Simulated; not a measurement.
# NaF3Co, r2SCAN +U: a self-consistent calculation at fixed positions

Program: an electronic-structure code (development build), plane waves with its own PAW datasets. The cell is a known structure type with other elements put in, then strained and with its atoms displaced. It was generated, and needn't be a real material.

## Input

Lengths are in Å, energies in eV and positions fractional. Keys for the starting density, mixing and convergence are left out.

```yaml
crystal:
  lattice:
    - [3.786453, 0.018266, 0.155683]
    - [0.018266, 3.88808, 0.000334]
    - [0.155683, 0.000334, 3.938011]
  atoms:
    - { symbol: Na, position: [0.994107, 0.99232, 0.004423] }
    - { symbol: F, position: [0.98998, 0.490775, 0.497849] }
    - { symbol: F, position: [0.495888, 0.997744, 0.502128] }
    - { symbol: F, position: [0.501608, 0.492359, 0.998526] }
    - { symbol: Co, position: [0.496842, 0.506758, 0.505481], spin: 3.0 }
kpoints:
  mp_grid: { grid: [5, 5, 5], shift: [0.5, 0.0, 0.0] }
magnetization:
  spin_polarized: true
scf:
  occupations: { method: fermi_dirac, width: 0.0613 }
hamiltonian:
  pseudopotentials: { kind: paw }
  xc: r2scan
  hubbard:
    projectors: atomic
    sites: [{ species: Co, l: d, u_eff: 6.52 }]
    double_counting: amf
basis:
  ecutwfc: 500
```

## Result

- Free energy: -9056.8806 eV per cell, -1811.3761 eV per atom (its zero depends on the PAW datasets)
- Energy extrapolated to zero smearing: -9056.8806 eV per cell
- Valence electrons: 47
- k-points at the start of the run: 63
- Spin: collinear
- Total spin moment of the cell: about 1.0 μB

Electrons near each atom are the smooth valence density's integral over a sphere (radii in Å: Na 1.40, F 0.96, Co 1.39). The spheres may overlap, only waves up to 11 Å⁻¹ are summed, and the values aren't ionic charges. The spin moments are the program's own, from other spheres that don't overlap.

| Atom | Electrons | Spin moment, μB |
|---|---|---|
| Na 1 | 8.14 | 0.00 |
| F 2 | 6.83 | 0.01 |
| F 3 | 6.82 | 0.02 |
| F 4 | 6.80 | 0.03 |
| Co 5 | 17.17 | 0.87 |

Eigenvalues of the Hubbard occupation matrices (spin up; spin down):

- Co 5 3d: 0.09 1.00 1.00 1.00 1.00; 0.12 0.12 1.00 1.00 1.00

Long-wave Fourier components of the smooth valence density, as its integral over the cell times exp(-iG·r), in electrons:

| h k l | d, Å | Re | Im |
|---|---|---|---|
| 0 0 1 | 3.928 | -12.7 | 0.33 |
| 0 1 0 | 3.888 | -12.6 | 0.37 |
| 1 0 0 | 3.777 | -12.6 | 0.28 |
| 1 0 1 | 2.839 | 13.2 | -0.46 |
| 0 1 -1 | 2.764 | 13.0 | 0.27 |
| 0 1 1 | 2.763 | 12.9 | -0.72 |
| 1 1 0 | 2.722 | 13.0 | -0.38 |
| 1 -1 0 | 2.696 | 12.9 | 0.28 |
| 1 0 -1 | 2.619 | 12.7 | 1.08 |
| 1 1 1 | 2.300 | 8.98 | 1.92 |
| 1 -1 1 | 2.285 | 8.90 | -0.68 |
| 1 1 -1 | 2.179 | 8.49 | 1.35 |
| 1 -1 -1 | 2.166 | 8.53 | -1.12 |
| 0 0 2 | 1.964 | 26.5 | -0.87 |

This state isn't known to be the ground state.
